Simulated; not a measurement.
# Ca4Si8, PBE: a self-consistent calculation at fixed positions

Program: an electronic-structure code (development build), plane waves with its own PAW datasets. The cell is disordered. It was generated, and needn't be a real material.

## Input

Lengths are in Å, energies in eV and positions fractional. Keys for the starting density, mixing and convergence are left out.

```yaml
crystal:
  lattice:
    - [7.227044, 0.628724, 0.588241]
    - [0.743465, 5.481041, -1.121542]
    - [1.492752, -0.177828, 7.077273]
  atoms:
    - { symbol: Ca, position: [0.198728, 0.131923, 0.423026] }
    - { symbol: Ca, position: [0.702929, 0.782976, 0.444054] }
    - { symbol: Ca, position: [0.264317, 0.671148, 0.652602] }
    - { symbol: Ca, position: [0.3977, 0.145218, 0.895587] }
    - { symbol: Si, position: [0.979531, 0.20653, 0.128985] }
    - { symbol: Si, position: [0.532054, 0.394542, 0.210769] }
    - { symbol: Si, position: [0.941539, 0.392313, 0.838756] }
    - { symbol: Si, position: [0.850614, 0.981884, 0.781874] }
    - { symbol: Si, position: [0.349054, 0.699203, 0.067691] }
    - { symbol: Si, position: [0.006745, 0.742315, 0.064636] }
    - { symbol: Si, position: [0.656606, 0.357992, 0.618404] }
    - { symbol: Si, position: [0.667196, 0.801351, 0.046946] }
kpoints:
  mp_grid: { grid: [3, 4, 3], shift: [0.0, 0.5, 0.0] }
magnetization:
  spin_polarized: false
scf:
  occupations: { method: fermi_dirac }
  lower_state_search: "off"
hamiltonian:
  pseudopotentials: { kind: paw }
  xc: pbe
basis:
  ecutwfc: 420
```

## Result

- Free energy: -12351.9421 eV per cell, -1029.3285 eV per atom (its zero depends on the PAW datasets)
- Energy extrapolated to zero smearing: -12351.7980 eV per cell
- Valence electrons: 72
- k-points at the start of the run: 18
- Spin: not polarised

Electrons near each atom are the smooth valence density's integral over a sphere (radii in Å: Ca 1.40, Si 1.40). The spheres may overlap, only waves up to 11 Å⁻¹ are summed, and the values aren't ionic charges.

| Atom | Electrons |
|---|---|
| Ca 1 | 8.45 |
| Ca 2 | 8.51 |
| Ca 3 | 8.55 |
| Ca 4 | 8.57 |
| Si 5 | 3.07 |
| Si 6 | 3.03 |
| Si 7 | 3.27 |
| Si 8 | 3.17 |
| Si 9 | 3.31 |
| Si 10 | 3.37 |
| Si 11 | 2.95 |
| Si 12 | 3.31 |

Long-wave Fourier components of the smooth valence density, as its integral over the cell times exp(-iG·r), in electrons:

| h k l | d, Å | Re | Im |
|---|---|---|---|
| 1 0 0 | 6.728 | -4.67 | -6.30 |
| 0 0 1 | 6.698 | -2.17 | 4.41 |
| 1 0 1 | 5.809 | 3.63 | -1.47 |
| 0 1 0 | 5.337 | 5.37 | 2.69 |
| 1 1 0 | 4.864 | -6.05 | -2.33 |
| 0 1 -1 | 4.839 | 0.37 | -3.54 |
| 1 0 -1 | 4.112 | -5.81 | 1.67 |
| 1 1 1 | 3.937 | -7.00 | 9.16 |
| 1 1 -1 | 3.934 | 6.00 | 1.24 |
| 1 -1 1 | 3.923 | -7.22 | -15.8 |
| 0 1 1 | 3.724 | -0.05 | -7.23 |
| 1 -1 0 | 3.723 | 6.68 | -0.97 |
| 2 0 1 | 3.510 | 7.86 | 10.5 |
| 1 0 2 | 3.498 | -2.80 | -1.19 |

This state isn't known to be the ground state.
